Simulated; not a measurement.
# S2Tl3, r2SCAN: a self-consistent calculation at fixed positions

Program: an electronic-structure code (development build), plane waves with its own PAW datasets. The cell is a crystal's, with a point defect. It was generated, and needn't be a real material.

## Input

Lengths are in Å, energies in eV and positions fractional. Keys for the starting density, mixing and convergence are left out.

```yaml
crystal:
  lattice:
    - [6.205702, -0.070042, 0.090315]
    - [-3.163509, 5.277383, -0.079166]
    - [0.11798, -0.051299, 8.241989]
  atoms:
    - { symbol: S, position: [0.304315, 0.65934, 0.248131] }
    - { symbol: S, position: [0.669434, 0.334377, 0.782947] }
    - { symbol: Tl, position: [0.995697, 0.993322, 0.985372] }
    - { symbol: Tl, position: [0.005287, 0.035332, 0.497273] }
    - { symbol: Tl, position: [0.320734, 0.6965, 0.748065] }
kpoints:
  mp_grid: { grid: [4, 4, 3], shift: [0.0, 0.5, 0.0] }
magnetization:
  spin_polarized: false
scf:
  occupations: { method: fermi_dirac }
  lower_state_search: "off"
hamiltonian:
  pseudopotentials: { kind: paw }
  xc: r2scan
basis:
  ecutwfc: 500
```

## Result

- Free energy: -36184.7163 eV per cell, -7236.9433 eV per atom (its zero depends on the PAW datasets)
- Energy extrapolated to zero smearing: -36184.5834 eV per cell
- Valence electrons: 51
- k-points at the start of the run: 24
- Spin: not polarised

Electrons near each atom are the smooth valence density's integral over a sphere (radii in Å: S 1.32, Tl 1.40). The spheres may overlap, only waves up to 11 Å⁻¹ are summed, and the values aren't ionic charges.

| Atom | Electrons |
|---|---|
| S 1 | 4.91 |
| S 2 | 4.97 |
| Tl 3 | 11.06 |
| Tl 4 | 11.06 |
| Tl 5 | 11.08 |

Long-wave Fourier components of the smooth valence density, as its integral over the cell times exp(-iG·r), in electrons:

| h k l | d, Å | Re | Im |
|---|---|---|---|
| 0 0 1 | 8.239 | 1.05 | 12.4 |
| 1 -1 0 | 5.392 | 7.44 | 8.59 |
| 1 0 0 | 5.286 | 11.9 | -9.51 |
| 0 1 0 | 5.241 | 11.5 | 7.59 |
| 1 -1 1 | 4.577 | 0.19 | -8.26 |
| 1 0 1 | 4.486 | 0.31 | -2.52 |
| 1 -1 -1 | 4.448 | -0.64 | 2.75 |
| 0 1 -1 | 4.447 | 1.50 | 3.77 |
| 1 0 -1 | 4.413 | -1.19 | 5.26 |
| 0 1 1 | 4.398 | -1.97 | -0.56 |
| 0 0 2 | 4.120 | 1.13 | 3.20 |
| 1 -1 2 | 3.324 | 24.9 | -2.85 |
| 1 0 2 | 3.278 | 19.2 | 8.34 |
| 0 1 -2 | 3.258 | 18.9 | -9.66 |

This state isn't known to be the ground state.
